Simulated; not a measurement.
# BaTiO3, r2SCAN: a self-consistent calculation at fixed positions

Program: an electronic-structure code (development build), plane waves with its own PAW datasets. The cell matches entry 1513252 of the Crystallography Open Database, at 0.963 times its volume per atom.

## Input

Lengths are in Å, energies in eV and positions fractional. Keys for the starting density, mixing and convergence are left out.

```yaml
crystal:
  lattice:
    - [3.94014688, 0.0, 0.0]
    - [0.0, 3.94014688, 0.0]
    - [0.0, 0.0, 3.99020714]
  atoms:
    - { symbol: Ba, position: [0.0, 0.0, 0.0] }
    - { symbol: Ti, position: [0.5, 0.5, 0.476] }
    - { symbol: O, position: [0.5, 0.5, 0.043] }
    - { symbol: O, position: [0.0, 0.5, 0.533] }
    - { symbol: O, position: [0.5, 0.0, 0.533] }
kpoints:
  mp_grid: { grid: [5, 5, 5], shift: [0.0, 0.0, 0.0] }
magnetization:
  spin_polarized: false
scf:
  occupations: { method: fermi_dirac }
  lower_state_search: "off"
hamiltonian:
  pseudopotentials: { kind: paw }
  xc: r2scan
basis:
  ecutwfc: 500
```

## Result

- Free energy: -10183.6703 eV per cell, -2036.7341 eV per atom (its zero depends on the PAW datasets)
- Energy extrapolated to zero smearing: -10183.6703 eV per cell
- Valence electrons: 40
- k-points at the start of the run: 18
- Spin: not polarised

Electrons near each atom are the smooth valence density's integral over a sphere (radii in Å: Ba 1.40, Ti 1.40, O 0.95). The spheres may overlap, only waves up to 11 Å⁻¹ are summed, and the values aren't ionic charges.

| Atom | Electrons |
|---|---|
| Ba 1 | 7.47 |
| Ti 2 | 12.19 |
| O 3 | 5.82 |
| O 4 | 5.77 |
| O 5 | 5.77 |

Long-wave Fourier components of the smooth valence density, as its integral over the cell times exp(-iG·r), in electrons:

| h k l | d, Å | Re | Im |
|---|---|---|---|
| 0 0 1 | 3.990 | -8.46 | -0.56 |
| 0 1 0 | 3.940 | -8.51 | 0.00 |
| 1 0 0 | 3.940 | -8.51 | 0.00 |
| 0 1 1 | 2.804 | 5.52 | 2.22 |
| 0 1 -1 | 2.804 | 5.52 | -2.22 |
| 1 0 1 | 2.804 | 5.52 | 2.22 |
| 1 0 -1 | 2.804 | 5.52 | -2.22 |
| 1 1 0 | 2.786 | 5.35 | 0.00 |
| 1 -1 0 | 2.786 | 5.35 | 0.00 |
| 1 1 1 | 2.284 | 6.75 | -3.34 |
| 1 1 -1 | 2.284 | 6.75 | 3.34 |
| 1 -1 1 | 2.284 | 6.75 | -3.34 |
| 1 -1 -1 | 2.284 | 6.75 | 3.34 |
| 0 0 2 | 1.995 | 13.6 | -2.68 |

This state isn't known to be the ground state.
